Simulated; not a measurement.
# Lu2ClP, PBEsol with spin-orbit coupling: a self-consistent calculation at fixed positions

Program: an electronic-structure code (development build), plane waves with its own PAW datasets. The cell is a known structure type with other elements put in, at an estimated volume, with no exact symmetry. It was generated, and needn't be a real material.

## Input

Lengths are in Å, energies in eV and positions fractional. Keys for the starting density, mixing and convergence are left out.

```yaml
crystal:
  lattice:
    - [4.02127933, 0.04915154, -0.02216292]
    - [-1.96807333, 3.58058384, 0.09156625]
    - [-2.03448654, 1.33663708, 7.14347483]
  atoms:
    - { symbol: Lu, position: [0.228676, 0.772634, 0.685712] }
    - { symbol: Lu, position: [0.771183, 0.236058, 0.307464] }
    - { symbol: Cl, position: [0.998015, 0.998608, 0.001198] }
    - { symbol: P, position: [0.504937, 0.495, 0.494989] }
kpoints:
  mp_grid: { grid: [5, 5, 3], shift: [0.0, 0.0, 0.5] }
magnetization:
  noncollinear: true
  spin_orbit: true
scf:
  occupations: { method: fermi_dirac, width: 0.0603 }
hamiltonian:
  pseudopotentials: { kind: paw_fr }
  xc: pbesol
basis:
  ecutwfc: 420
```

## Result

- Free energy: -31062.4059 eV per cell, -7765.6015 eV per atom (its zero depends on the PAW datasets)
- Energy extrapolated to zero smearing: -31062.3993 eV per cell
- Valence electrons: 62
- k-points at the start of the run: 38
- Spin: spinor wavefunctions, with every site's spin moment under 0.01 μB

Electrons near each atom are the smooth valence density's integral over a sphere (radii in Å: Lu 1.40, Cl 1.28, P 1.39). The spheres may overlap, only waves up to 11 Å⁻¹ are summed, and the values aren't ionic charges.

| Atom | Electrons |
|---|---|
| Lu 1 | 22.84 |
| Lu 2 | 22.85 |
| Cl 3 | 6.13 |
| P 4 | 4.73 |

Long-wave Fourier components of the smooth valence density, as its integral over the cell times exp(-iG·r), in electrons:

| h k l | d, Å | Re | Im |
|---|---|---|---|
| 0 0 1 | 7.100 | -15.4 | -0.56 |
| 0 0 2 | 3.550 | -20.1 | -1.07 |
| 0 1 0 | 3.525 | 6.14 | -0.17 |
| 1 0 0 | 3.506 | 6.80 | 0.14 |
| 0 1 1 | 3.459 | -29.1 | 0.37 |
| 1 -1 -1 | 3.447 | 6.77 | 0.30 |
| 1 0 -1 | 3.354 | -29.0 | 0.68 |
| 1 -1 0 | 3.273 | -28.7 | -1.09 |
| 1 0 1 | 2.969 | 34.7 | 0.67 |
| 1 -1 -2 | 2.953 | 34.5 | -0.60 |
| 0 1 -1 | 2.923 | 34.6 | -1.39 |
| 0 1 2 | 2.813 | 21.7 | 0.14 |
| 1 0 -2 | 2.710 | 20.7 | -0.59 |
| 1 -1 1 | 2.652 | 20.3 | 0.97 |

This state isn't known to be the ground state.
